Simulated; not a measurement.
# Pb4Mg4Ba2, PBE: a self-consistent calculation at fixed positions

Program: an electronic-structure code (development build), plane waves with its own PAW datasets. The cell is strained, with displaced atoms. It was generated, and needn't be a real material.

## Input

Lengths are in Å, energies in eV and positions fractional. Keys for the starting density, mixing and convergence are left out.

```yaml
crystal:
  lattice:
    - [4.976518, -0.028219, 0.049947]
    - [-0.028219, 5.096386, 0.001441]
    - [0.120971, 0.003491, 12.261141]
  atoms:
    - { symbol: Pb, position: [0.015808, 0.49156, 0.856547] }
    - { symbol: Pb, position: [0.513993, 0.985796, 0.130216] }
    - { symbol: Mg, position: [0.977443, 0.001889, 0.005942] }
    - { symbol: Mg, position: [0.499968, 0.498125, 0.003506] }
    - { symbol: Mg, position: [0.999424, 0.492768, 0.631545] }
    - { symbol: Mg, position: [0.501547, 0.009264, 0.378245] }
    - { symbol: Ba, position: [0.012287, 0.511302, 0.252012] }
    - { symbol: Ba, position: [0.498795, 0.00436, 0.742828] }
    - { symbol: Pb, position: [0.010637, 0.002927, 0.502373] }
    - { symbol: Pb, position: [0.47889, 0.494523, 0.494363] }
kpoints:
  mp_grid: { grid: [4, 4, 2], shift: [0.5, 0.0, 0.0] }
magnetization:
  spin_polarized: false
scf:
  occupations: { method: fermi_dirac }
  lower_state_search: "off"
hamiltonian:
  pseudopotentials: { kind: paw }
  xc: pbe
basis:
  ecutwfc: 420
```

## Result

- Free energy: -67223.5132 eV per cell, -6722.3513 eV per atom (its zero depends on the PAW datasets)
- Energy extrapolated to zero smearing: -67223.4590 eV per cell
- Valence electrons: 116
- k-points at the start of the run: 16
- Spin: not polarised

Electrons near each atom are the smooth valence density's integral over a sphere (radii in Å: Pb 1.40, Mg 1.40, Ba 1.40). The spheres may overlap, only waves up to 11 Å⁻¹ are summed, and the values aren't ionic charges.

| Atom | Electrons |
|---|---|
| Pb 1 | 12.16 |
| Pb 2 | 12.19 |
| Mg 3 | 8.85 |
| Mg 4 | 8.82 |
| Mg 5 | 8.96 |
| Mg 6 | 8.95 |
| Ba 7 | 7.33 |
| Ba 8 | 7.34 |
| Pb 9 | 12.12 |
| Pb 10 | 12.13 |

Long-wave Fourier components of the smooth valence density, as its integral over the cell times exp(-iG·r), in electrons:

| h k l | d, Å | Re | Im |
|---|---|---|---|
| 0 0 1 | 12.259 | -4.01 | 0.30 |
| 0 0 2 | 6.130 | 22.8 | -1.31 |
| 0 1 0 | 5.096 | 0.00 | -0.99 |
| 1 0 0 | 4.976 | -0.07 | -1.53 |
| 0 1 1 | 4.707 | 1.75 | -14.3 |
| 0 1 -1 | 4.705 | -1.59 | 16.8 |
| 1 0 1 | 4.643 | 0.85 | 19.5 |
| 1 0 -1 | 4.579 | -1.39 | -13.1 |
| 0 0 3 | 4.086 | -7.43 | -5.13 |
| 0 1 2 | 3.920 | 3.98 | -5.71 |
| 0 1 -2 | 3.917 | 1.12 | 4.03 |
| 1 0 2 | 3.901 | -0.67 | 2.18 |
| 1 0 -2 | 3.826 | -4.34 | -2.34 |
| 1 -1 0 | 3.580 | -8.77 | 4.25 |

This state isn't known to be the ground state.
